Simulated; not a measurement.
# ErTlO2, a composed functional: a self-consistent calculation at fixed positions

Program: an electronic-structure code (development build), plane waves with its own PAW datasets. The cell is a known structure type with other elements put in, at an estimated volume. It was generated, and needn't be a real material.

## Input

Lengths are in Å, energies in eV and positions fractional. Keys for the starting density, mixing and convergence are left out.

```yaml
crystal:
  lattice:
    - [3.258543, 0.0, 0.0]
    - [-1.629272, 2.821988, 0.0]
    - [-1.629272, 0.940663, 5.938722]
  atoms:
    - { symbol: Er, position: [0.5, 0.5, 0.5], spin: 3.0 }
    - { symbol: Tl, position: [0.0, 0.0, 0.0] }
    - { symbol: O, position: [0.22, 0.78, 0.66] }
    - { symbol: O, position: [0.78, 0.22, 0.34] }
kpoints:
  mp_grid: { grid: [6, 6, 3], shift: [0, 0, 0] }
magnetization:
  spin_polarized: true
scf:
  occupations: { method: fermi_dirac }
hamiltonian:
  pseudopotentials: { kind: paw }
  xc: { preset: r2scan0, exx: 0.397 }
basis:
  ecutwfc: 500
```

## Result

- Free energy: -24687.1162 eV per cell, -6171.7790 eV per atom (its zero depends on the PAW datasets)
- Energy extrapolated to zero smearing: -24687.1162 eV per cell
- Valence electrons: 47
- k-points at the start of the run: 34
- Spin: collinear
- Total spin moment of the cell: about 3.0 μB

Electrons near each atom are the smooth valence density's integral over a sphere (radii in Å: Er 1.40, Tl 1.40, O 0.95). The spheres may overlap, only waves up to 11 Å⁻¹ are summed, and the values aren't ionic charges. The spin moments are the program's own, from other spheres that don't overlap.

| Atom | Electrons | Spin moment, μB |
|---|---|---|
| Er 1 | 20.61 | 2.97 |
| Tl 2 | 11.26 | 0.00 |
| O 3 | 5.89 | 0.00 |
| O 4 | 5.89 | 0.00 |

Long-wave Fourier components of the smooth valence density, as its integral over the cell times exp(-iG·r), in electrons:

| h k l | d, Å | Re | Im |
|---|---|---|---|
| 0 0 1 | 5.939 | -14.6 | 0.00 |
| 0 0 2 | 2.969 | 17.4 | 0.00 |
| 0 1 0 | 2.787 | -5.65 | 0.00 |
| 1 0 0 | 2.787 | -5.65 | 0.00 |
| 1 -1 -1 | 2.787 | -5.65 | 0.00 |
| 0 1 1 | 2.690 | 11.5 | 0.00 |
| 1 0 -1 | 2.690 | 11.5 | 0.00 |
| 1 -1 0 | 2.690 | 11.5 | 0.00 |
| 0 1 -1 | 2.384 | 23.0 | 0.00 |
| 1 0 1 | 2.384 | 23.0 | 0.00 |
| 1 -1 -2 | 2.384 | 23.0 | 0.00 |
| 1 0 -2 | 2.212 | -0.99 | 0.00 |
| 0 1 2 | 2.212 | -0.99 | 0.00 |
| 1 -1 1 | 2.212 | -0.99 | 0.00 |

This state isn't known to be the ground state. A hybrid can settle in a wrong state on a partly filled d or f shell, so these values are doubtful.
